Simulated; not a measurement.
# ScO4H4, revPBE: a self-consistent calculation at fixed positions

Program: an electronic-structure code (development build), plane waves with its own PAW datasets. The system is an isolated atom, molecule or cluster in a periodic box.

## Input

Lengths are in Å, energies in eV and positions fractional. Keys for the starting density, mixing and convergence are left out.

```yaml
crystal:
  lattice:
    - [16.219873, 0.0, 0.0]
    - [0.0, 16.07899, 0.0]
    - [0.0, 0.0, 15.566237]
  atoms:
    - { symbol: Sc, position: [0.526447392, 0.503960786, 0.502324616] }
    - { symbol: O, position: [0.421425129, 0.586153919, 0.563931769] }
    - { symbol: H, position: [0.361605, 0.576723386, 0.542630442] }
    - { symbol: O, position: [0.59531232, 0.399151322, 0.598483929] }
    - { symbol: H, position: [0.55737384, 0.364773349, 0.62321098] }
    - { symbol: O, position: [0.638395, 0.594658143, 0.442579036] }
    - { symbol: H, position: [0.615399781, 0.635226651, 0.40322086] }
    - { symbol: O, position: [0.475673263, 0.420943297, 0.383532053] }
    - { symbol: H, position: [0.411274007, 0.428005511, 0.37678902] }
kpoints:
  mp_grid: { grid: [1, 1, 1], shift: [0.0, 0.0, 0.0] }
magnetization:
  spin_polarized: false
scf:
  occupations: { method: cold, width: 0.0171 }
  lower_state_search: "off"
hamiltonian:
  pseudopotentials: { kind: paw }
  xc: revpbe
basis:
  ecutwfc: 420
```

## Result

- Free energy: -4475.3908 eV per cell, -497.2656 eV per atom (its zero depends on the PAW datasets)
- Energy extrapolated to zero smearing: -4475.3889 eV per cell
- Valence electrons: 39
- k-points at the start of the run: 1
- Spin: not polarised

Electrons near each atom are the smooth valence density's integral over a sphere (radii in Å: Sc 1.40, O 0.95, H 0.66). The spheres may overlap, only waves up to 11 Å⁻¹ are summed, and the values aren't ionic charges.

| Atom | Electrons |
|---|---|
| Sc 1 | 9.02 |
| O 2 | 5.62 |
| H 3 | 0.89 |
| O 4 | 5.70 |
| H 5 | 1.21 |
| O 6 | 5.64 |
| H 7 | 1.05 |
| O 8 | 5.58 |
| H 9 | 0.86 |

Long-wave Fourier components of the smooth valence density, as its integral over the cell times exp(-iG·r), in electrons:

| h k l | d, Å | Re | Im |
|---|---|---|---|
| 1 0 0 | 16.220 | -33.4 | 5.88 |
| 0 1 0 | 16.079 | -33.7 | 0.31 |
| 0 0 1 | 15.566 | -34.0 | -0.40 |
| 1 1 0 | 11.419 | 29.5 | -3.84 |
| 1 -1 0 | 11.419 | 28.7 | -5.50 |
| 1 0 1 | 11.231 | 29.2 | -4.85 |
| 1 0 -1 | 11.231 | 29.0 | -5.69 |
| 0 1 1 | 11.184 | 30.0 | -0.85 |
| 0 1 -1 | 11.184 | 29.1 | -1.99 |
| 1 1 1 | 9.207 | -25.6 | 7.48 |
| 1 1 -1 | 9.207 | -25.8 | 1.53 |
| 1 -1 1 | 9.207 | -25.6 | -0.18 |
| 1 -1 -1 | 9.207 | -25.0 | 8.12 |
| 2 0 0 | 8.110 | 20.1 | -7.53 |

This state isn't known to be the ground state.
